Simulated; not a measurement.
# Bi2Rb2F12I, PBE: a self-consistent calculation at fixed positions

Program: an electronic-structure code (development build), plane waves with its own PAW datasets. The cell is a crystal's, with a point defect. It was generated, and needn't be a real material.

## Input

Lengths are in Å, energies in eV and positions fractional. Keys for the starting density, mixing and convergence are left out.

```yaml
crystal:
  lattice:
    - [5.452, -0.002703, -0.004728]
    - [-0.002703, 5.518812, -0.003416]
    - [-0.009072, -0.006555, 10.66742]
  atoms:
    - { symbol: Bi, position: [0.995584, 0.006572, 0.254211] }
    - { symbol: Bi, position: [0.010017, 0.993666, 0.737815] }
    - { symbol: Rb, position: [0.476391, 0.496975, 0.986771] }
    - { symbol: Rb, position: [0.502993, 0.502593, 0.515016] }
    - { symbol: F, position: [0.293665, 0.710462, 0.258073] }
    - { symbol: F, position: [0.663053, 0.723624, 0.745846] }
    - { symbol: F, position: [0.716701, 0.299294, 0.246989] }
    - { symbol: F, position: [0.268366, 0.292354, 0.765773] }
    - { symbol: F, position: [0.274631, 0.153275, 0.100461] }
    - { symbol: F, position: [0.134384, 0.718317, 0.889384] }
    - { symbol: F, position: [0.689576, 0.883801, 0.112613] }
    - { symbol: F, position: [0.84109, 0.281764, 0.891297] }
    - { symbol: F, position: [0.729235, 0.113803, 0.604533] }
    - { symbol: F, position: [0.886168, 0.717709, 0.386061] }
    - { symbol: F, position: [0.271026, 0.88736, 0.623704] }
    - { symbol: F, position: [0.11524, 0.294827, 0.38879] }
    - { symbol: I, position: [0.534556, 0.002103, 0.769195] }
kpoints:
  mp_grid: { grid: [4, 3, 2], shift: [0.0, 0.0, 0.0] }
magnetization:
  spin_polarized: false
scf:
  occupations: { method: fermi_dirac }
  lower_state_search: "off"
hamiltonian:
  pseudopotentials: { kind: paw }
  xc: pbe
basis:
  ecutwfc: 420
```

## Result

- Free energy: -48532.7062 eV per cell, -2854.8651 eV per atom (its zero depends on the PAW datasets)
- Energy extrapolated to zero smearing: -48532.5663 eV per cell
- Valence electrons: 149
- k-points at the start of the run: 14
- Spin: not polarised

Electrons near each atom are the smooth valence density's integral over a sphere (radii in Å: Bi 1.40, Rb 1.40, F 0.96, I 1.40). The spheres may overlap, only waves up to 11 Å⁻¹ are summed, and the values aren't ionic charges.

| Atom | Electrons |
|---|---|
| Bi 1 | 12.43 |
| Bi 2 | 13.01 |
| Rb 3 | 7.53 |
| Rb 4 | 7.47 |
| F 5 | 6.56 |
| F 6 | 6.91 |
| F 7 | 6.58 |
| F 8 | 6.71 |
| F 9 | 6.58 |
| F 10 | 6.64 |
| F 11 | 6.57 |
| F 12 | 6.62 |
| F 13 | 6.73 |
| F 14 | 6.62 |
| F 15 | 6.79 |
| F 16 | 6.61 |
| I 17 | 15.91 |

Long-wave Fourier components of the smooth valence density, as its integral over the cell times exp(-iG·r), in electrons:

| h k l | d, Å | Re | Im |
|---|---|---|---|
| 0 0 1 | 10.667 | 1.63 | 17.2 |
| 0 1 0 | 5.519 | 30.0 | -1.01 |
| 1 0 0 | 5.452 | 1.68 | 1.02 |
| 0 0 2 | 5.334 | -39.6 | 3.89 |
| 0 1 -1 | 4.904 | 1.36 | -16.7 |
| 0 1 1 | 4.899 | -1.17 | 12.3 |
| 1 0 -1 | 4.858 | -4.94 | 13.6 |
| 1 0 1 | 4.851 | -5.65 | -16.6 |
| 1 -1 0 | 3.881 | 11.3 | 6.80 |
| 1 1 0 | 3.877 | 14.4 | 1.79 |
| 0 1 -2 | 3.838 | -33.1 | 18.2 |
| 0 1 2 | 3.833 | -33.4 | -22.7 |
| 1 0 -2 | 3.816 | -10.5 | -19.0 |
| 1 0 2 | 3.809 | -8.69 | 15.8 |

This state isn't known to be the ground state.
